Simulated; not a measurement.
# C2Al2N4, r2SCAN: a self-consistent calculation at fixed positions

Program: an electronic-structure code (development build), plane waves with its own PAW datasets. The cell is a known structure type with other elements put in, then strained and with its atoms displaced. It was generated, and needn't be a real material.

## Input

Lengths are in Å, energies in eV and positions fractional. Keys for the starting density, mixing and convergence are left out.

```yaml
crystal:
  lattice:
    - [2.766999, -0.075915, 0.046962]
    - [-1.449244, 2.359625, -0.02245]
    - [0.187792, 0.004759, 11.309251]
  atoms:
    - { symbol: C, position: [0.342479, 0.677909, 0.252355] }
    - { symbol: C, position: [0.657424, 0.324556, 0.748907] }
    - { symbol: Al, position: [7.7e-05, 0.991854, 0.001078] }
    - { symbol: Al, position: [0.985436, 0.001555, 0.502616] }
    - { symbol: "N", position: [0.329048, 0.673385, 0.084251] }
    - { symbol: "N", position: [0.679006, 0.328481, 0.583067] }
    - { symbol: "N", position: [0.338558, 0.667576, 0.416492] }
    - { symbol: "N", position: [0.666891, 0.355183, 0.914156] }
kpoints:
  mp_grid: { grid: [8, 8, 2], shift: [0.5, 0.5, 0.5] }
magnetization:
  spin_polarized: false
scf:
  occupations: { method: fermi_dirac, width: 0.0245 }
  lower_state_search: "off"
hamiltonian:
  pseudopotentials: { kind: paw }
  xc: r2scan
basis:
  ecutwfc: 500
```

## Result

- Free energy: -3109.8572 eV per cell, -388.7321 eV per atom (its zero depends on the PAW datasets)
- Energy extrapolated to zero smearing: -3109.8524 eV per cell
- Valence electrons: 34
- k-points at the start of the run: 64
- Spin: not polarised

Electrons near each atom are the smooth valence density's integral over a sphere (radii in Å: C 1.06, Al 1.40, N 1.02). The spheres may overlap, only waves up to 11 Å⁻¹ are summed, and the values aren't ionic charges.

| Atom | Electrons |
|---|---|
| C 1 | 3.02 |
| C 2 | 3.03 |
| Al 3 | 5.02 |
| Al 4 | 5.09 |
| N 5 | 4.99 |
| N 6 | 5.03 |
| N 7 | 4.98 |
| N 8 | 4.97 |

Long-wave Fourier components of the smooth valence density, as its integral over the cell times exp(-iG·r), in electrons:

| h k l | d, Å | Re | Im |
|---|---|---|---|
| 0 0 1 | 11.304 | -0.14 | 0.06 |
| 0 0 2 | 5.652 | 6.07 | 0.02 |
| 0 0 3 | 3.768 | -0.10 | 0.02 |
| 0 0 4 | 2.826 | -2.01 | -0.21 |
| 1 -1 0 | 2.434 | -6.71 | -0.08 |
| 1 -1 1 | 2.393 | 7.48 | -0.33 |
| 1 -1 -1 | 2.365 | -6.67 | -0.52 |
| 0 1 0 | 2.319 | -6.32 | 0.24 |
| 1 0 0 | 2.317 | -6.35 | 0.13 |
| 1 0 1 | 2.283 | -6.61 | -0.11 |
| 0 1 1 | 2.273 | 6.41 | 0.10 |
| 0 1 -1 | 2.271 | -6.80 | 0.47 |
| 0 0 5 | 2.261 | -0.28 | -0.07 |
| 1 -1 2 | 2.259 | -0.89 | 0.64 |

This state isn't known to be the ground state.
